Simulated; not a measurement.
# Tl3Sm2Mg3, PBE: a self-consistent calculation at fixed positions

Program: an electronic-structure code (development build), plane waves with its own PAW datasets. The cell is a crystal's, with a point defect. It was generated, and needn't be a real material.

## Input

Lengths are in Å, energies in eV and positions fractional. Keys for the starting density, mixing and convergence are left out.

```yaml
crystal:
  lattice:
    - [3.819361, 6.609278, 0.257608]
    - [-3.634201, 6.502376, -0.06083]
    - [0.195146, 0.069623, 4.777836]
  atoms:
    - { symbol: Tl, position: [0.344517, 0.255457, 0.47905] }
    - { symbol: Tl, position: [0.625867, 0.722327, 0.455415] }
    - { symbol: Tl, position: [0.025306, 0.044802, 0.964592] }
    - { symbol: Sm, position: [0.479849, 0.971016, 0.982841] }
    - { symbol: Sm, position: [0.02174, 0.570936, 0.058248] }
    - { symbol: Mg, position: [0.270762, 0.663219, 0.470933] }
    - { symbol: Mg, position: [0.694873, 0.054404, 0.547243] }
    - { symbol: Mg, position: [0.020617, 0.242308, 0.451546] }
kpoints:
  mp_grid: { grid: [3, 3, 4], shift: [0.0, 0.5, 0.0] }
magnetization:
  spin_polarized: false
scf:
  occupations: { method: fermi_dirac }
  lower_state_search: "off"
hamiltonian:
  pseudopotentials: { kind: paw }
  xc: pbe
basis:
  ecutwfc: 420
```

## Result

- Free energy: -56581.5078 eV per cell, -7072.6885 eV per atom (its zero depends on the PAW datasets)
- Energy extrapolated to zero smearing: -56580.6582 eV per cell
- Valence electrons: 101
- k-points at the start of the run: 19
- Spin: not polarised

Electrons near each atom are the smooth valence density's integral over a sphere (radii in Å: Tl 1.40, Sm 1.40, Mg 1.40). The spheres may overlap, only waves up to 11 Å⁻¹ are summed, and the values aren't ionic charges.

| Atom | Electrons |
|---|---|
| Tl 1 | 11.68 |
| Tl 2 | 11.51 |
| Tl 3 | 11.34 |
| Sm 4 | 13.86 |
| Sm 5 | 13.68 |
| Mg 6 | 8.83 |
| Mg 7 | 9.15 |
| Mg 8 | 9.05 |

Long-wave Fourier components of the smooth valence density, as its integral over the cell times exp(-iG·r), in electrons:

| h k l | d, Å | Re | Im |
|---|---|---|---|
| 1 1 0 | 6.552 | -22.4 | -0.30 |
| 1 0 0 | 6.540 | 1.52 | -8.29 |
| 0 1 0 | 6.392 | 13.7 | 0.67 |
| 0 0 1 | 4.764 | -10.7 | -6.48 |
| 1 0 1 | 4.020 | 11.7 | -4.96 |
| 0 1 -1 | 3.930 | 5.16 | -2.15 |
| 1 1 1 | 3.905 | -7.26 | 2.27 |
| 2 1 0 | 3.810 | 18.6 | -6.86 |
| 1 1 -1 | 3.803 | -3.03 | -7.79 |
| 1 2 0 | 3.723 | 3.85 | -4.27 |
| 0 1 1 | 3.718 | 10.3 | 16.9 |
| 1 -1 0 | 3.716 | -7.17 | 17.1 |
| 1 0 -1 | 3.701 | 17.1 | 2.48 |
| 2 2 0 | 3.276 | 6.44 | -2.59 |

This state isn't known to be the ground state.
